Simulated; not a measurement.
# LuSi2Co3, r2SCAN: a self-consistent calculation at fixed positions

Program: an electronic-structure code (development build), plane waves with its own PAW datasets. The cell is a known structure type with other elements put in, then strained and with its atoms displaced. It was generated, and needn't be a real material.

## Input

Lengths are in Å, energies in eV and positions fractional. Keys for the starting density, mixing and convergence are left out.

```yaml
crystal:
  lattice:
    - [5.50333, 0.00084, 0.001688]
    - [-2.750937, 4.762319, -0.002768]
    - [0.001033, -0.00136, 3.365654]
  atoms:
    - { symbol: Lu, position: [0.990764, 0.983326, 0.034857] }
    - { symbol: Si, position: [0.294948, 0.636276, 0.98907] }
    - { symbol: Si, position: [0.654733, 0.300814, 0.04284] }
    - { symbol: Co, position: [0.480122, 0.030655, 0.476407] }
    - { symbol: Co, position: [0.509455, 0.506757, 0.493926] }
    - { symbol: Co, position: [0.003591, 0.486858, 0.472087] }
kpoints:
  mp_grid: { grid: [4, 4, 5], shift: [0.0, 0.0, 0.5] }
magnetization:
  spin_polarized: false
scf:
  occupations: { method: fermi_dirac, width: 0.1458 }
  lower_state_search: "off"
hamiltonian:
  pseudopotentials: { kind: paw }
  xc: r2scan
basis:
  ecutwfc: 500
```

## Result

- Free energy: -31418.2669 eV per cell, -5236.3778 eV per atom (its zero depends on the PAW datasets)
- Energy extrapolated to zero smearing: -31418.1603 eV per cell
- Valence electrons: 84
- k-points at the start of the run: 42
- Spin: not polarised

Electrons near each atom are the smooth valence density's integral over a sphere (radii in Å: Lu 1.40, Si 1.40, Co 1.39). The spheres may overlap, only waves up to 11 Å⁻¹ are summed, and the values aren't ionic charges.

| Atom | Electrons |
|---|---|
| Lu 1 | 22.76 |
| Si 2 | 3.87 |
| Si 3 | 4.28 |
| Co 4 | 17.20 |
| Co 5 | 16.95 |
| Co 6 | 17.20 |

Long-wave Fourier components of the smooth valence density, as its integral over the cell times exp(-iG·r), in electrons:

| h k l | d, Å | Re | Im |
|---|---|---|---|
| 1 0 0 | 4.766 | 4.06 | -0.43 |
| 1 -1 0 | 4.765 | 4.01 | -4.26 |
| 0 1 0 | 4.763 | 3.32 | -1.78 |
| 0 0 1 | 3.366 | -19.2 | -9.19 |
| 2 -1 0 | 2.752 | 4.63 | 8.02 |
| 1 1 0 | 2.751 | 5.30 | 2.20 |
| 1 -1 1 | 2.750 | 25.3 | 1.97 |
| 1 -2 0 | 2.750 | 6.82 | -11.4 |
| 0 1 -1 | 2.750 | 27.6 | 6.97 |
| 1 0 1 | 2.749 | 27.4 | -1.44 |
| 1 0 -1 | 2.749 | 26.9 | 5.10 |
| 1 -1 -1 | 2.748 | 26.8 | 2.03 |
| 0 1 1 | 2.748 | 26.7 | 1.64 |
| 2 0 0 | 2.383 | 46.6 | 2.32 |

This state isn't known to be the ground state.
